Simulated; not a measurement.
# Pb4F4Br4, a composed functional: a self-consistent calculation at fixed positions

Program: an electronic-structure code (development build), plane waves with its own PAW datasets. The cell is strained, with displaced atoms. It was generated, and needn't be a real material.

## Input

Lengths are in Å, energies in eV and positions fractional. Keys for the starting density, mixing and convergence are left out.

```yaml
crystal:
  lattice:
    - [8.799705, -0.089496, 0.04212]
    - [-0.044748, 4.209641, -0.038231]
    - [4.438093, -0.114167, 7.564689]
  atoms:
    - { symbol: Pb, position: [0.387032, 0.494306, 0.195863] }
    - { symbol: Pb, position: [0.896332, 0.546157, 0.194109] }
    - { symbol: Pb, position: [0.349671, 0.970271, 0.810149] }
    - { symbol: Pb, position: [0.844747, 0.993325, 0.803304] }
    - { symbol: F, position: [0.005756, 0.020757, 0.999942] }
    - { symbol: F, position: [0.495371, 0.979507, 0.003361] }
    - { symbol: F, position: [0.257737, 0.452142, 0.988438] }
    - { symbol: F, position: [0.74785, 0.462449, 0.009293] }
    - { symbol: Br, position: [0.187414, 0.496216, 0.648596] }
    - { symbol: Br, position: [0.678941, 0.491574, 0.641254] }
    - { symbol: Br, position: [0.080583, 0.01342, 0.33952] }
    - { symbol: Br, position: [0.554502, 0.022197, 0.364193] }
kpoints:
  mp_grid: { grid: [3, 4, 3], shift: [0.0, 0.5, 0.0] }
magnetization:
  spin_polarized: false
scf:
  occupations: { method: fermi_dirac }
  lower_state_search: "off"
hamiltonian:
  pseudopotentials: { kind: paw }
  xc: { exchange: b88, correlation: lda }
basis:
  ecutwfc: 420
```

## Result

- Free energy: -62812.8926 eV per cell, -5234.4077 eV per atom (its zero depends on the PAW datasets)
- Energy extrapolated to zero smearing: -62812.8926 eV per cell
- Valence electrons: 112
- k-points at the start of the run: 18
- Spin: not polarised

Electrons near each atom are the smooth valence density's integral over a sphere (radii in Å: Pb 1.40, F 0.96, Br 1.40). The spheres may overlap, only waves up to 11 Å⁻¹ are summed, and the values aren't ionic charges.

| Atom | Electrons |
|---|---|
| Pb 1 | 11.73 |
| Pb 2 | 11.71 |
| Pb 3 | 11.74 |
| Pb 4 | 11.70 |
| F 5 | 6.69 |
| F 6 | 6.70 |
| F 7 | 6.70 |
| F 8 | 6.69 |
| Br 9 | 6.11 |
| Br 10 | 6.11 |
| Br 11 | 6.13 |
| Br 12 | 6.10 |

Long-wave Fourier components of the smooth valence density, as its integral over the cell times exp(-iG·r), in electrons:

| h k l | d, Å | Re | Im |
|---|---|---|---|
| 1 0 1 | 7.632 | -0.02 | -1.53 |
| 1 0 0 | 7.568 | -1.03 | -1.85 |
| 0 0 1 | 7.542 | 29.1 | -0.26 |
| 2 0 1 | 4.399 | -0.17 | 1.52 |
| 1 0 2 | 4.384 | 0.42 | -0.43 |
| 1 0 -1 | 4.348 | 0.83 | -0.09 |
| 0 1 0 | 4.208 | 0.53 | -0.07 |
| 2 0 2 | 3.816 | 1.77 | -19.2 |
| 2 0 0 | 3.784 | -2.51 | 22.7 |
| 0 0 2 | 3.771 | -7.72 | 0.02 |
| 1 -1 1 | 3.728 | -3.08 | -1.52 |
| 0 1 -1 | 3.704 | 1.01 | -21.0 |
| 1 -1 0 | 3.692 | 1.07 | -0.43 |
| 1 1 0 | 3.665 | -0.85 | 0.18 |

This state isn't known to be the ground state.
